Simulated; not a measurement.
# BiIr2, PBE: a self-consistent calculation at fixed positions

Program: an electronic-structure code (development build), plane waves with its own PAW datasets. The cell is a known structure type with other elements put in, then strained and with its atoms displaced. It was generated, and needn't be a real material.

## Input

Lengths are in Å, energies in eV and positions fractional. Keys for the starting density, mixing and convergence are left out.

```yaml
crystal:
  lattice:
    - [3.697602, -0.025938, -0.11543]
    - [-1.871264, 3.036546, -0.000926]
    - [-0.177627, -0.104198, 5.625551]
  atoms:
    - { symbol: Bi, position: [0.048105, 0.975867, 0.984014] }
    - { symbol: Ir, position: [0.308573, 0.641812, 0.207072] }
    - { symbol: Ir, position: [0.692513, 0.356029, 0.747284] }
kpoints:
  mp_grid: { grid: [6, 6, 3], shift: [0.5, 0.5, 0.0] }
magnetization:
  spin_polarized: false
scf:
  occupations: { method: fermi_dirac }
  lower_state_search: "off"
hamiltonian:
  pseudopotentials: { kind: paw }
  xc: pbe
basis:
  ecutwfc: 420
```

## Result

- Free energy: -36258.8508 eV per cell, -12086.2836 eV per atom (its zero depends on the PAW datasets)
- Energy extrapolated to zero smearing: -36258.8183 eV per cell
- Valence electrons: 49
- k-points at the start of the run: 54
- Spin: not polarised

Electrons near each atom are the smooth valence density's integral over a sphere (radii in Å: Bi 1.40, Ir 1.40). The spheres may overlap, only waves up to 11 Å⁻¹ are summed, and the values aren't ionic charges.

| Atom | Electrons |
|---|---|
| Bi 1 | 14.05 |
| Ir 2 | 16.35 |
| Ir 3 | 16.22 |

Long-wave Fourier components of the smooth valence density, as its integral over the cell times exp(-iG·r), in electrons:

| h k l | d, Å | Re | Im |
|---|---|---|---|
| 0 0 1 | 5.614 | 15.7 | 1.74 |
| 1 -1 0 | 3.173 | -3.20 | -3.56 |
| 1 0 0 | 3.128 | 0.53 | -2.44 |
| 0 1 0 | 3.022 | -4.77 | 1.14 |
| 1 0 -1 | 2.822 | 23.1 | -5.28 |
| 0 0 2 | 2.807 | -10.1 | -3.63 |
| 1 -1 -1 | 2.804 | -10.8 | -1.28 |
| 1 -1 1 | 2.723 | 20.6 | -0.51 |
| 0 1 -1 | 2.705 | -8.26 | 2.47 |
| 1 0 1 | 2.651 | -10.3 | -3.80 |
| 0 1 1 | 2.619 | 18.2 | 3.43 |
| 1 0 -2 | 2.170 | 12.0 | -4.67 |
| 1 -1 -2 | 2.139 | 7.12 | -4.00 |
| 0 1 -2 | 2.097 | 9.54 | -1.61 |

This state isn't known to be the ground state.
